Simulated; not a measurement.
# CaMg2Bi2, a composed functional: a self-consistent calculation at fixed positions

Program: an electronic-structure code (development build), plane waves with its own PAW datasets. The cell is a crystal's, with a point defect. It was generated, and needn't be a real material.

## Input

Lengths are in Å, energies in eV and positions fractional. Keys for the starting density, mixing and convergence are left out.

```yaml
crystal:
  lattice:
    - [2.274664, 4.094933, 0.017263]
    - [-2.452562, 4.197643, 0.123241]
    - [-0.172074, 0.131713, 7.877882]
  atoms:
    - { symbol: Ca, position: [0.316823, 0.322219, 0.616177] }
    - { symbol: Mg, position: [0.654571, 0.655967, 0.368342] }
    - { symbol: Bi, position: [0.345603, 0.319512, 0.216249] }
    - { symbol: Bi, position: [0.66258, 0.661749, 0.747267] }
    - { symbol: Mg, position: [0.988634, 0.975524, 0.983611] }
kpoints:
  mp_grid: { grid: [5, 4, 3], shift: [0.5, 0.5, 0.5] }
magnetization:
  spin_polarized: false
scf:
  occupations: { method: gaussian, width: 0.0894 }
  lower_state_search: "off"
hamiltonian:
  pseudopotentials: { kind: paw }
  xc: { exchange: r2scan, correlation: pbe }
basis:
  ecutwfc: 500
```

## Result

- Free energy: -30495.0699 eV per cell, -6099.0140 eV per atom (its zero depends on the PAW datasets)
- Energy extrapolated to zero smearing: -30495.0699 eV per cell
- Valence electrons: 60
- k-points at the start of the run: 30
- Spin: not polarised

Electrons near each atom are the smooth valence density's integral over a sphere (radii in Å: Ca 1.40, Mg 1.40, Bi 1.40). The spheres may overlap, only waves up to 11 Å⁻¹ are summed, and the values aren't ionic charges.

| Atom | Electrons |
|---|---|
| Ca 1 | 8.53 |
| Mg 2 | 8.81 |
| Bi 3 | 12.99 |
| Bi 4 | 13.10 |
| Mg 5 | 8.54 |

Long-wave Fourier components of the smooth valence density, as its integral over the cell times exp(-iG·r), in electrons:

| h k l | d, Å | Re | Im |
|---|---|---|---|
| 0 0 1 | 7.869 | -1.10 | 0.37 |
| 0 1 0 | 4.178 | -9.81 | 0.97 |
| 1 1 0 | 4.142 | -9.87 | -0.62 |
| 1 0 0 | 4.029 | -10.7 | 1.13 |
| 0 0 2 | 3.934 | -11.9 | -1.85 |
| 0 1 1 | 3.776 | 3.16 | 0.12 |
| 1 1 1 | 3.715 | 19.7 | 5.23 |
| 1 0 -1 | 3.618 | 18.7 | -3.65 |
| 1 1 -1 | 3.617 | 3.43 | 4.15 |
| 0 1 -1 | 3.609 | 19.8 | -1.73 |
| 1 0 1 | 3.556 | 4.03 | 1.33 |
| 0 1 2 | 2.945 | 0.26 | 1.26 |
| 1 1 2 | 2.900 | 26.0 | 7.39 |
| 1 0 -2 | 2.845 | 27.2 | -2.85 |

This state isn't known to be the ground state.
